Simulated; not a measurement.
# F8Na2Pd2, a composed functional: a self-consistent calculation at fixed positions

Program: an electronic-structure code (development build), plane waves with its own PAW datasets. The cell is a known structure type with other elements put in, then strained and with its atoms displaced. It was generated, and needn't be a real material.

## Input

Lengths are in Å, energies in eV and positions fractional. Keys for the starting density, mixing and convergence are left out.

```yaml
crystal:
  lattice:
    - [0.08274, 5.453809, 0.032618]
    - [5.532166, 0.08274, 0.013009]
    - [2.795355, 2.73794, -4.913189]
  atoms:
    - { symbol: F, position: [0.858188, 0.33398, 0.692604] }
    - { symbol: F, position: [0.292604, 0.43921, 0.726678] }
    - { symbol: F, position: [0.446411, 0.967468, 0.70755] }
    - { symbol: F, position: [0.992678, 0.810636, 0.683674] }
    - { symbol: F, position: [0.699398, 0.515333, 0.270372] }
    - { symbol: F, position: [0.175894, 0.669945, 0.295812] }
    - { symbol: F, position: [0.050203, 0.140718, 0.302017] }
    - { symbol: F, position: [0.566417, 0.076078, 0.24641] }
    - { symbol: Na, position: [0.244411, 0.249454, 0.488659] }
    - { symbol: Na, position: [0.760971, 0.760432, 0.511802] }
    - { symbol: Pd, position: [0.497699, 0.996013, 0.026425] }
    - { symbol: Pd, position: [0.005315, 0.463935, 0.985753] }
kpoints:
  mp_grid: { grid: [4, 4, 4], shift: [0.5, 0.5, 0.0] }
magnetization:
  spin_polarized: false
scf:
  occupations: { method: fermi_dirac, width: 0.0355 }
  lower_state_search: "off"
hamiltonian:
  pseudopotentials: { kind: paw }
  xc: { exchange: { rpw86: 0.85, slater: 0.15 }, correlation: pbesol }
basis:
  ecutwfc: 420
```

## Result

- Free energy: -23461.4883 eV per cell, -1955.1240 eV per atom (its zero depends on the PAW datasets)
- Energy extrapolated to zero smearing: -23461.4640 eV per cell
- Valence electrons: 110
- k-points at the start of the run: 32
- Spin: not polarised

Electrons near each atom are the smooth valence density's integral over a sphere (radii in Å: F 0.96, Na 1.40, Pd 1.40). The spheres may overlap, only waves up to 11 Å⁻¹ are summed, and the values aren't ionic charges.

| Atom | Electrons |
|---|---|
| F 1 | 6.61 |
| F 2 | 6.76 |
| F 3 | 6.61 |
| F 4 | 6.65 |
| F 5 | 6.64 |
| F 6 | 6.63 |
| F 7 | 6.64 |
| F 8 | 6.72 |
| Na 9 | 8.72 |
| Na 10 | 8.62 |
| Pd 11 | 17.24 |
| Pd 12 | 17.59 |

Long-wave Fourier components of the smooth valence density, as its integral over the cell times exp(-iG·r), in electrons:

| h k l | d, Å | Re | Im |
|---|---|---|---|
| 0 0 1 | 4.936 | 1.66 | -1.64 |
| 0 1 0 | 4.834 | 0.72 | -5.27 |
| 0 1 1 | 4.815 | -1.95 | -7.92 |
| 1 0 0 | 4.797 | 4.62 | -2.74 |
| 1 0 1 | 4.748 | -2.16 | 5.55 |
| 1 1 1 | 3.942 | -18.5 | -6.71 |
| 1 -1 0 | 3.825 | -21.9 | 0.73 |
| 1 1 0 | 3.098 | -35.3 | -1.08 |
| 1 1 2 | 3.062 | -32.2 | 1.98 |
| 1 -1 -1 | 3.031 | -31.8 | 3.74 |
| 1 -1 1 | 3.016 | -36.4 | 3.82 |
| 0 1 -1 | 2.833 | 0.97 | 0.78 |
| 1 0 -1 | 2.832 | -7.23 | -3.55 |
| 0 1 2 | 2.822 | 3.82 | -7.14 |

This state isn't known to be the ground state.
